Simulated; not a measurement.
# RbCd4Pt3, PBE: a self-consistent calculation at fixed positions

Program: an electronic-structure code (development build), plane waves with its own PAW datasets. The cell is a known structure type with other elements put in, then strained and with its atoms displaced. It was generated, and needn't be a real material.

## Input

Lengths are in Å, energies in eV and positions fractional. Keys for the starting density, mixing and convergence are left out.

```yaml
crystal:
  lattice:
    - [4.263902, 0.063476, -0.119026]
    - [-2.076979, 3.660342, 0.069877]
    - [-2.441174, 1.231889, 11.780683]
  atoms:
    - { symbol: Rb, position: [0.471657, 0.48678, 0.486406] }
    - { symbol: Cd, position: [0.133027, 0.93927, 0.258312] }
    - { symbol: Cd, position: [0.92085, 0.119939, 0.747425] }
    - { symbol: Cd, position: [0.298962, 0.691606, 0.892601] }
    - { symbol: Cd, position: [0.711036, 0.312222, 0.08987] }
    - { symbol: Pt, position: [0.259532, 0.784744, 0.694806] }
    - { symbol: Pt, position: [0.782548, 0.217194, 0.315293] }
    - { symbol: Pt, position: [0.009532, 0.028018, 0.989253] }
kpoints:
  mp_grid: { grid: [5, 5, 2], shift: [0.0, 0.5, 0.5] }
magnetization:
  spin_polarized: false
scf:
  occupations: { method: fermi_dirac }
  lower_state_search: "off"
hamiltonian:
  pseudopotentials: { kind: paw }
  xc: pbe
basis:
  ecutwfc: 420
```

## Result

- Free energy: -73852.4580 eV per cell, -9231.5572 eV per atom (its zero depends on the PAW datasets)
- Energy extrapolated to zero smearing: -73852.4076 eV per cell
- Valence electrons: 143
- k-points at the start of the run: 25
- Spin: not polarised

Electrons near each atom are the smooth valence density's integral over a sphere (radii in Å: Rb 1.40, Cd 1.40, Pt 1.40). The spheres may overlap, only waves up to 11 Å⁻¹ are summed, and the values aren't ionic charges.

| Atom | Electrons |
|---|---|
| Rb 1 | 7.53 |
| Cd 2 | 19.01 |
| Cd 3 | 19.07 |
| Cd 4 | 19.12 |
| Cd 5 | 18.85 |
| Pt 6 | 17.26 |
| Pt 7 | 17.15 |
| Pt 8 | 17.03 |

Long-wave Fourier components of the smooth valence density, as its integral over the cell times exp(-iG·r), in electrons:

| h k l | d, Å | Re | Im |
|---|---|---|---|
| 0 0 1 | 11.704 | 26.3 | 2.62 |
| 0 0 2 | 5.852 | -24.3 | 7.31 |
| 0 0 3 | 3.901 | 26.2 | -2.64 |
| 1 0 0 | 3.698 | 24.7 | -5.67 |
| 1 0 -1 | 3.689 | -12.3 | 0.63 |
| 0 1 0 | 3.668 | 26.6 | -7.28 |
| 1 -1 -1 | 3.641 | 29.1 | 1.97 |
| 0 1 1 | 3.617 | -17.6 | -3.78 |
| 1 -1 0 | 3.529 | -20.1 | 5.57 |
| 1 -1 -2 | 3.426 | 36.4 | -3.74 |
| 0 1 -1 | 3.394 | 27.3 | -0.11 |
| 1 0 1 | 3.383 | 29.5 | 1.47 |
| 1 0 -2 | 3.363 | -29.9 | 3.82 |
| 0 1 2 | 3.276 | -33.2 | 0.22 |

This state isn't known to be the ground state.
